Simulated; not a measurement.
# SrMg2Sb2, PBE: a self-consistent calculation at fixed positions

Program: an electronic-structure code (development build), plane waves with its own PAW datasets. The cell is a known structure type with other elements put in, at an estimated volume. It was generated, and needn't be a real material.

## Input

Lengths are in Å, energies in eV and positions fractional. Keys for the starting density, mixing and convergence are left out.

```yaml
crystal:
  lattice:
    - [4.672841, 0.0, 0.0]
    - [-2.33642, 4.0468, 0.0]
    - [0.0, 0.0, 7.600887]
  atoms:
    - { symbol: Sr, position: [0.0, 0.0, 0.0] }
    - { symbol: Mg, position: [0.3333, 0.6667, 0.6315] }
    - { symbol: Mg, position: [0.6667, 0.3333, 0.3685] }
    - { symbol: Sb, position: [0.3333, 0.6667, 0.246] }
    - { symbol: Sb, position: [0.6667, 0.3333, 0.754] }
kpoints:
  mp_grid: { grid: [5, 5, 3], shift: [0.0, 0.0, 0.0] }
magnetization:
  spin_polarized: false
scf:
  occupations: { method: fermi_dirac }
  lower_state_search: "off"
hamiltonian:
  pseudopotentials: { kind: paw }
  xc: pbe
basis:
  ecutwfc: 420
```

## Result

- Free energy: -20364.5038 eV per cell, -4072.9008 eV per atom (its zero depends on the PAW datasets)
- Energy extrapolated to zero smearing: -20364.5032 eV per cell
- Valence electrons: 60
- k-points at the start of the run: 24
- Spin: not polarised

Electrons near each atom are the smooth valence density's integral over a sphere (radii in Å: Sr 1.40, Mg 1.40, Sb 1.40). The spheres may overlap, only waves up to 11 Å⁻¹ are summed, and the values aren't ionic charges.

| Atom | Electrons |
|---|---|
| Sr 1 | 8.05 |
| Mg 2 | 8.91 |
| Mg 3 | 8.91 |
| Sb 4 | 13.30 |
| Sb 5 | 13.30 |

Long-wave Fourier components of the smooth valence density, as its integral over the cell times exp(-iG·r), in electrons:

| h k l | d, Å | Re | Im |
|---|---|---|---|
| 0 0 1 | 7.601 | -3.30 | 0.00 |
| 0 1 0 | 4.047 | -12.8 | 0.00 |
| 1 0 0 | 4.047 | -12.8 | 0.00 |
| 1 -1 0 | 4.047 | -12.9 | 0.00 |
| 0 0 2 | 3.800 | -16.7 | 0.00 |
| 0 1 1 | 3.572 | 18.4 | 0.00 |
| 0 1 -1 | 3.572 | 2.39 | 0.00 |
| 1 0 1 | 3.572 | 2.39 | 0.00 |
| 1 0 -1 | 3.572 | 18.4 | 0.00 |
| 1 -1 1 | 3.572 | 18.5 | 0.00 |
| 1 -1 -1 | 3.572 | 2.40 | 0.00 |
| 0 1 2 | 2.770 | 25.5 | 0.00 |
| 0 1 -2 | 2.770 | 0.53 | 0.00 |
| 1 0 2 | 2.770 | 0.53 | 0.00 |

This state isn't known to be the ground state.
